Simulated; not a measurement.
# Cl8Zn4, PBE: a self-consistent calculation at fixed positions

Program: an electronic-structure code (development build), plane waves with its own PAW datasets. The cell matches entry 4343817 of the Crystallography Open Database, at 1.002 times its volume per atom.

## Input

Lengths are in Å, energies in eV and positions fractional. Keys for the starting density, mixing and convergence are left out.

```yaml
crystal:
  lattice:
    - [6.448139, 0.0, 0.0]
    - [0.0, 7.699136, 0.0]
    - [0.0, 0.0, 6.129886]
  atoms:
    - { symbol: Cl, position: [0.0833, 0.625, 0.0] }
    - { symbol: Cl, position: [0.9167, 0.375, 0.5] }
    - { symbol: Cl, position: [0.4167, 0.125, 0.5] }
    - { symbol: Cl, position: [0.5833, 0.875, 0.0] }
    - { symbol: Zn, position: [0.0833, 0.125, 0.375] }
    - { symbol: Zn, position: [0.9167, 0.875, 0.875] }
    - { symbol: Zn, position: [0.4167, 0.625, 0.875] }
    - { symbol: Zn, position: [0.5833, 0.375, 0.375] }
    - { symbol: Cl, position: [0.0833, 0.125, 0.0] }
    - { symbol: Cl, position: [0.9167, 0.875, 0.5] }
    - { symbol: Cl, position: [0.4167, 0.625, 0.5] }
    - { symbol: Cl, position: [0.5833, 0.375, 0.0] }
kpoints:
  mp_grid: { grid: [3, 3, 3], shift: [0.0, 0.5, 0.0] }
magnetization:
  spin_polarized: false
scf:
  occupations: { method: fermi_dirac }
  lower_state_search: "off"
hamiltonian:
  pseudopotentials: { kind: paw }
  xc: pbe
basis:
  ecutwfc: 420
```

## Result

- Free energy: -21925.7803 eV per cell, -1827.1484 eV per atom (its zero depends on the PAW datasets)
- Energy extrapolated to zero smearing: -21925.7803 eV per cell
- Valence electrons: 104
- k-points at the start of the run: 8
- Spin: not polarised

Electrons near each atom are the smooth valence density's integral over a sphere (radii in Å: Cl 1.28, Zn 1.40). The spheres may overlap, only waves up to 11 Å⁻¹ are summed, and the values aren't ionic charges.

| Atom | Electrons |
|---|---|
| Cl 1 | 6.24 |
| Cl 2 | 6.24 |
| Cl 3 | 6.24 |
| Cl 4 | 6.24 |
| Zn 5 | 11.35 |
| Zn 6 | 11.35 |
| Zn 7 | 11.35 |
| Zn 8 | 11.35 |
| Cl 9 | 6.24 |
| Cl 10 | 6.24 |
| Cl 11 | 6.24 |
| Cl 12 | 6.24 |

Long-wave Fourier components of the smooth valence density, as its integral over the cell times exp(-iG·r), in electrons:

| h k l | d, Å | Re | Im |
|---|---|---|---|
| 1 1 0 | 4.943 | 24.7 | 0.00 |
| 1 -1 0 | 4.943 | 24.7 | 0.00 |
| 0 1 1 | 4.796 | -20.1 | 20.1 |
| 0 1 -1 | 4.796 | 20.1 | 20.1 |
| 1 1 1 | 3.848 | -9.40 | 9.27 |
| 1 1 -1 | 3.848 | 9.40 | 9.27 |
| 1 -1 1 | 3.848 | -9.40 | 9.27 |
| 1 -1 -1 | 3.848 | 9.40 | 9.27 |
| 1 2 0 | 3.305 | -33.5 | 0.00 |
| 1 -2 0 | 3.305 | 33.5 | 0.00 |
| 2 0 0 | 3.224 | 32.9 | 0.00 |
| 0 0 2 | 3.065 | 29.0 | 33.9 |
| 2 1 0 | 2.974 | -20.0 | 0.00 |
| 2 -1 0 | 2.974 | 20.0 | 0.00 |

This state isn't known to be the ground state.
